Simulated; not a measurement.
# Cr2Dy2Si4, PBE: a self-consistent calculation at fixed positions

Program: an electronic-structure code (development build), plane waves with its own PAW datasets. The cell is a known structure type with other elements put in, at an estimated volume. It was generated, and needn't be a real material.

## Input

Lengths are in Å, energies in eV and positions fractional. Keys for the starting density, mixing and convergence are left out.

```yaml
crystal:
  lattice:
    - [3.97275722, 0.0, 0.0]
    - [1.98637911, -8.08149371, 0.0]
    - [0.0, 0.0, -3.92693362]
  atoms:
    - { symbol: Cr, position: [0.66, 0.68, 0.25], spin: 3.0 }
    - { symbol: Cr, position: [0.34, 0.32, 0.75], spin: 3.0 }
    - { symbol: Dy, position: [0.102, 0.796, 0.75], spin: 5.0 }
    - { symbol: Dy, position: [0.898, 0.204, 0.25], spin: 5.0 }
    - { symbol: Si, position: [0.473, 0.054, 0.75], spin: 0.0 }
    - { symbol: Si, position: [0.527, 0.946, 0.25], spin: 0.0 }
    - { symbol: Si, position: [0.252, 0.496, 0.25], spin: 0.0 }
    - { symbol: Si, position: [0.748, 0.504, 0.75], spin: 0.0 }
kpoints:
  mp_grid: { grid: [5, 3, 5], shift: [0.0, 0.5, 0.5] }
magnetization:
  spin_polarized: true
scf:
  occupations: { method: fermi_dirac, width: 0.0167 }
hamiltonian:
  pseudopotentials: { kind: paw }
  xc: pbe
basis:
  ecutwfc: 420
```

## Result

- Free energy: -30509.6639 eV per cell, -3813.7080 eV per atom (its zero depends on the PAW datasets)
- Energy extrapolated to zero smearing: -30509.6581 eV per cell
- Valence electrons: 84
- k-points at the start of the run: 38 (the crystal's symmetry wasn't imposed)
- Spin: collinear
- Total spin moment of the cell: about 15.1 μB

Electrons near each atom are the smooth valence density's integral over a sphere (radii in Å: Cr 1.40, Dy 1.40, Si 1.40). The spheres may overlap, only waves up to 11 Å⁻¹ are summed, and the values aren't ionic charges. The spin moments are the program's own, from other spheres that don't overlap.

| Atom | Electrons | Spin moment, μB |
|---|---|---|
| Cr 1 | 13.91 | 2.06 |
| Cr 2 | 13.91 | 2.06 |
| Dy 3 | 17.99 | 4.78 |
| Dy 4 | 17.99 | 4.78 |
| Si 5 | 4.20 | 0.02 |
| Si 6 | 4.20 | 0.02 |
| Si 7 | 3.66 | -0.01 |
| Si 8 | 3.66 | -0.01 |

Long-wave Fourier components of the smooth valence density, as its integral over the cell times exp(-iG·r), in electrons:

| h k l | d, Å | Re | Im |
|---|---|---|---|
| 0 1 0 | 8.082 | -1.00 | 0.00 |
| 0 2 0 | 4.041 | -32.3 | 0.00 |
| 1 1 0 | 3.858 | 8.07 | 0.00 |
| 1 0 0 | 3.858 | 8.07 | 0.00 |
| 0 1 1 | 3.532 | -6.94 | 0.00 |
| 0 1 -1 | 3.532 | 6.94 | 0.00 |
| 1 2 0 | 3.197 | 8.23 | 0.00 |
| 1 -1 0 | 3.197 | 8.22 | 0.00 |
| 0 2 1 | 2.816 | -25.7 | 0.00 |
| 0 2 -1 | 2.816 | 25.7 | 0.00 |
| 1 1 1 | 2.752 | -27.7 | 0.00 |
| 1 1 -1 | 2.752 | 27.6 | 0.00 |
| 1 0 1 | 2.752 | 27.6 | 0.00 |
| 1 0 -1 | 2.752 | -27.6 | 0.00 |

This state isn't known to be the ground state. An open f shell has many self-consistent states, and a run often ends in a higher one.
